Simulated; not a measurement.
# Sn2O4N, r2SCANh: a self-consistent calculation at fixed positions

Program: an electronic-structure code (development build), plane waves with its own PAW datasets. The cell is a crystal's, with a point defect. It was generated, and needn't be a real material.

## Input

Lengths are in Å, energies in eV and positions fractional. Keys for the starting density, mixing and convergence are left out.

```yaml
crystal:
  lattice:
    - [4.947146, -0.025693, -0.04095]
    - [-0.025693, 4.920854, -0.016718]
    - [-0.02756, -0.011252, 3.29399]
  atoms:
    - { symbol: Sn, position: [0.004571, 0.993543, 0.988894] }
    - { symbol: Sn, position: [0.516594, 0.499643, 0.49362] }
    - { symbol: O, position: [0.287013, 0.306487, 0.975422] }
    - { symbol: O, position: [0.199022, 0.792838, 0.534122] }
    - { symbol: O, position: [0.701843, 0.703624, 0.969944] }
    - { symbol: O, position: [0.828283, 0.203104, 0.508461] }
    - { symbol: "N", position: [0.477168, 0.026528, 0.785599] }
kpoints:
  mp_grid: { grid: [2, 2, 4], shift: [0, 0, 0] }
magnetization:
  spin_polarized: false
scf:
  occupations: { method: fermi_dirac }
hamiltonian:
  pseudopotentials: { kind: paw }
  xc: r2scanh
total_charge: 2
basis:
  ecutwfc: 500
```

## Result

The hybrid ran on the mesh above. Its free energy and density were then corrected to a 4×4×6 mesh, by adding the change that an r2SCAN run showed between the two meshes.

- Free energy: -14747.3011 eV per cell, -2106.7573 eV per atom (its zero depends on the PAW datasets)
- Valence electrons: 55
- k-points at the start of the run: 12
- Spin: not polarised

Electrons near each atom are the smooth valence density's integral over a sphere (radii in Å: Sn 1.40, O 0.95, N 1.02). The spheres may overlap, only waves up to 11 Å⁻¹ are summed, and the values aren't ionic charges.

| Atom | Electrons |
|---|---|
| Sn 1 | 12.23 |
| Sn 2 | 12.01 |
| O 3 | 5.57 |
| O 4 | 5.55 |
| O 5 | 5.63 |
| O 6 | 5.58 |
| N 7 | 4.20 |

Long-wave Fourier components of the smooth valence density, as its integral over the cell times exp(-iG·r), in electrons:

| h k l | d, Å | Re | Im |
|---|---|---|---|
| 1 0 0 | 4.946 | -2.57 | -0.13 |
| 0 1 0 | 4.921 | 3.62 | -0.12 |
| 1 -1 0 | 3.507 | 16.6 | -1.19 |
| 1 1 0 | 3.470 | 15.7 | -1.50 |
| 0 0 1 | 3.294 | 0.66 | 6.32 |
| 1 0 -1 | 2.763 | 7.89 | 0.84 |
| 0 1 -1 | 2.746 | 10.9 | -2.77 |
| 0 1 1 | 2.728 | 10.1 | 3.76 |
| 1 0 1 | 2.721 | 9.66 | -2.76 |
| 2 0 0 | 2.473 | 4.27 | -0.64 |
| 0 2 0 | 2.460 | 3.52 | -0.06 |
| 1 -1 -1 | 2.409 | 11.5 | 1.56 |
| 1 1 -1 | 2.409 | -13.8 | 3.40 |
| 1 -1 1 | 2.393 | 13.3 | -1.60 |

This state isn't known to be the ground state.
